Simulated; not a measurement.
# Cu2Cr4S8, r2SCAN: a self-consistent calculation at fixed positions

Program: an electronic-structure code (development build), plane waves with its own PAW datasets. The cell is a known structure type with other elements put in, at an estimated volume. It was generated, and needn't be a real material.

## Input

Lengths are in Å, energies in eV and positions fractional. Keys for the starting density, mixing and convergence are left out.

```yaml
crystal:
  lattice:
    - [0.0, 4.987722, 4.987722]
    - [4.987722, 0.0, 4.987722]
    - [4.987722, 4.987722, 0.0]
  atoms:
    - { symbol: Cu, position: [0.125, 0.125, 0.125] }
    - { symbol: Cu, position: [0.875, 0.875, 0.875] }
    - { symbol: Cr, position: [0.5, 0.5, 0.5] }
    - { symbol: Cr, position: [0.0, 0.5, 0.5] }
    - { symbol: Cr, position: [0.5, 0.5, 0.0] }
    - { symbol: Cr, position: [0.5, 0.0, 0.5] }
    - { symbol: S, position: [0.25739, 0.25739, 0.25739] }
    - { symbol: S, position: [0.27217, 0.74261, 0.74261] }
    - { symbol: S, position: [0.25739, 0.25739, 0.72783] }
    - { symbol: S, position: [0.74261, 0.27217, 0.74261] }
    - { symbol: S, position: [0.72783, 0.25739, 0.25739] }
    - { symbol: S, position: [0.74261, 0.74261, 0.74261] }
    - { symbol: S, position: [0.25739, 0.72783, 0.25739] }
    - { symbol: S, position: [0.74261, 0.74261, 0.27217] }
kpoints:
  mp_grid: { grid: [3, 3, 3], shift: [0.0, 0.0, 0.0] }
magnetization:
  spin_polarized: false
scf:
  occupations: { method: fermi_dirac }
  lower_state_search: "off"
hamiltonian:
  pseudopotentials: { kind: paw }
  xc: r2scan
basis:
  ecutwfc: 500
```

## Result

- Free energy: -34045.0425 eV per cell, -2431.7887 eV per atom (its zero depends on the PAW datasets)
- Energy extrapolated to zero smearing: -34044.6723 eV per cell
- Valence electrons: 142
- k-points at the start of the run: 4
- Spin: not polarised

Electrons near each atom are the smooth valence density's integral over a sphere (radii in Å: Cu 1.40, Cr 1.40, S 1.32). The spheres may overlap, only waves up to 11 Å⁻¹ are summed, and the values aren't ionic charges.

| Atom | Electrons |
|---|---|
| Cu 1 | 18.76 |
| Cu 2 | 18.76 |
| Cr 3 | 13.36 |
| Cr 4 | 13.36 |
| Cr 5 | 13.36 |
| Cr 6 | 13.36 |
| S 7 | 5.41 |
| S 8 | 5.41 |
| S 9 | 5.41 |
| S 10 | 5.41 |
| S 11 | 5.41 |
| S 12 | 5.41 |
| S 13 | 5.41 |
| S 14 | 5.41 |

Long-wave Fourier components of the smooth valence density, as its integral over the cell times exp(-iG·r), in electrons:

| h k l | d, Å | Re | Im |
|---|---|---|---|
| 0 0 1 | 5.759 | -2.48 | 0.00 |
| 0 1 0 | 5.759 | -2.48 | 0.00 |
| 1 0 0 | 5.759 | -2.48 | 0.00 |
| 1 1 1 | 5.759 | 2.48 | 0.00 |
| 1 2 1 | 3.527 | -31.2 | 0.00 |
| 2 1 1 | 3.527 | -31.2 | 0.00 |
| 0 1 -1 | 3.527 | 31.2 | 0.00 |
| 1 0 -1 | 3.527 | 31.2 | 0.00 |
| 1 1 2 | 3.527 | -31.2 | 0.00 |
| 1 -1 0 | 3.527 | 31.2 | 0.00 |
| 0 1 2 | 3.008 | -38.7 | 0.00 |
| 0 2 1 | 3.008 | -38.7 | 0.00 |
| 1 0 2 | 3.008 | -38.7 | 0.00 |
| 1 1 -1 | 3.008 | 38.7 | 0.00 |

This state isn't known to be the ground state.
